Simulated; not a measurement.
# Li4Fe2Si2O8CdNa4P2, a composed functional: a self-consistent calculation at fixed positions

Program: an electronic-structure code (development build), plane waves with its own PAW datasets. The cell is a stack of two films. It was generated, and needn't be a real material.

## Input

Lengths are in Å, energies in eV and positions fractional. Keys for the starting density, mixing and convergence are left out.

```yaml
crystal:
  lattice:
    - [5.422136, 0.005183, -0.000794]
    - [-0.008672, -9.083299, -0.003762]
    - [-0.001381, 0.003911, 9.427011]
  atoms:
    - { symbol: Li, position: [0.30077, 0.143637, 0.251562] }
    - { symbol: Li, position: [0.792993, 0.304466, 0.137128] }
    - { symbol: Li, position: [0.307893, 0.842127, 0.072941] }
    - { symbol: Li, position: [0.790966, 0.593386, 0.313267] }
    - { symbol: Fe, position: [0.306605, 0.510041, 0.160653] }
    - { symbol: Fe, position: [0.797055, 0.94085, 0.225323] }
    - { symbol: Si, position: [0.311901, 0.803753, 0.351673] }
    - { symbol: Si, position: [0.81974, 0.657236, 0.03475] }
    - { symbol: O, position: [0.191384, 0.27629, 0.124052] }
    - { symbol: O, position: [0.706137, 0.165967, 0.271736] }
    - { symbol: O, position: [0.197962, 0.611362, 0.30738] }
    - { symbol: O, position: [0.679955, 0.857555, 0.057703] }
    - { symbol: O, position: [0.227951, 0.939108, 0.258202] }
    - { symbol: O, position: [0.720911, 0.524487, 0.145945] }
    - { symbol: O, position: [0.161032, 0.656408, 0.027055] }
    - { symbol: O, position: [0.662663, 0.800175, 0.346592] }
    - { symbol: Cd, position: [0.533639, 0.145609, 0.442097] }
    - { symbol: Na, position: [0.036284, 0.378805, 0.562996] }
    - { symbol: Na, position: [0.529279, 0.115129, 0.890533] }
    - { symbol: P, position: [0.052536, 0.574107, 0.925264] }
    - { symbol: P, position: [0.515806, 0.912072, 0.548891] }
    - { symbol: Na, position: [0.043084, 0.881925, 0.769787] }
    - { symbol: Na, position: [0.51112, 0.611981, 0.681291] }
kpoints:
  mp_grid: { grid: [4, 2, 2], shift: [0.5, 0.0, 0.0] }
magnetization:
  spin_polarized: false
scf:
  occupations: { method: fermi_dirac, width: 0.0236 }
  lower_state_search: "off"
hamiltonian:
  pseudopotentials: { kind: paw }
  xc: { exchange: r2scan, correlation: pbesol }
basis:
  ecutwfc: 500
```

## Result

- Free energy: -31396.6445 eV per cell, -1365.0715 eV per atom (its zero depends on the PAW datasets)
- Energy extrapolated to zero smearing: -31396.6435 eV per cell
- Valence electrons: 166
- k-points at the start of the run: 8
- Spin: not polarised

Electrons near each atom are the smooth valence density's integral over a sphere (radii in Å: Li 1.40, Fe 1.40, Si 1.40, O 0.95, Cd 1.40, Na 1.40, P 1.39). The spheres may overlap, only waves up to 11 Å⁻¹ are summed, and the values aren't ionic charges.

| Atom | Electrons |
|---|---|
| Li 1 | 3.82 |
| Li 2 | 3.16 |
| Li 3 | 3.26 |
| Li 4 | 3.55 |
| Fe 5 | 15.85 |
| Fe 6 | 15.85 |
| Si 7 | 4.86 |
| Si 8 | 5.09 |
| O 9 | 5.54 |
| O 10 | 5.73 |
| O 11 | 5.75 |
| O 12 | 5.67 |
| O 13 | 5.88 |
| O 14 | 5.82 |
| O 15 | 6.27 |
| O 16 | 5.73 |
| Cd 17 | 19.19 |
| Na 18 | 8.13 |
| Na 19 | 8.09 |
| P 20 | 7.38 |
| P 21 | 4.46 |
| Na 22 | 8.17 |
| Na 23 | 8.15 |

Long-wave Fourier components of the smooth valence density, as its integral over the cell times exp(-iG·r), in electrons:

| h k l | d, Å | Re | Im |
|---|---|---|---|
| 0 0 1 | 9.427 | 5.45 | -52.6 |
| 0 1 0 | 9.083 | 9.07 | 11.5 |
| 0 1 -1 | 6.544 | -13.8 | 20.6 |
| 0 1 1 | 6.538 | -14.0 | 10.8 |
| 1 0 0 | 5.422 | -19.1 | 1.11 |
| 0 0 2 | 4.713 | -17.8 | -13.5 |
| 1 0 -1 | 4.701 | 9.63 | -13.3 |
| 1 0 1 | 4.699 | 19.5 | -0.29 |
| 1 -1 0 | 4.660 | -14.5 | 14.1 |
| 1 1 0 | 4.652 | -13.8 | 37.4 |
| 0 2 0 | 4.542 | 15.3 | -11.8 |
| 0 1 -2 | 4.185 | -11.9 | -46.5 |
| 0 1 2 | 4.182 | -1.75 | 13.1 |
| 1 -1 1 | 4.178 | 28.2 | 3.68 |

This state isn't known to be the ground state.
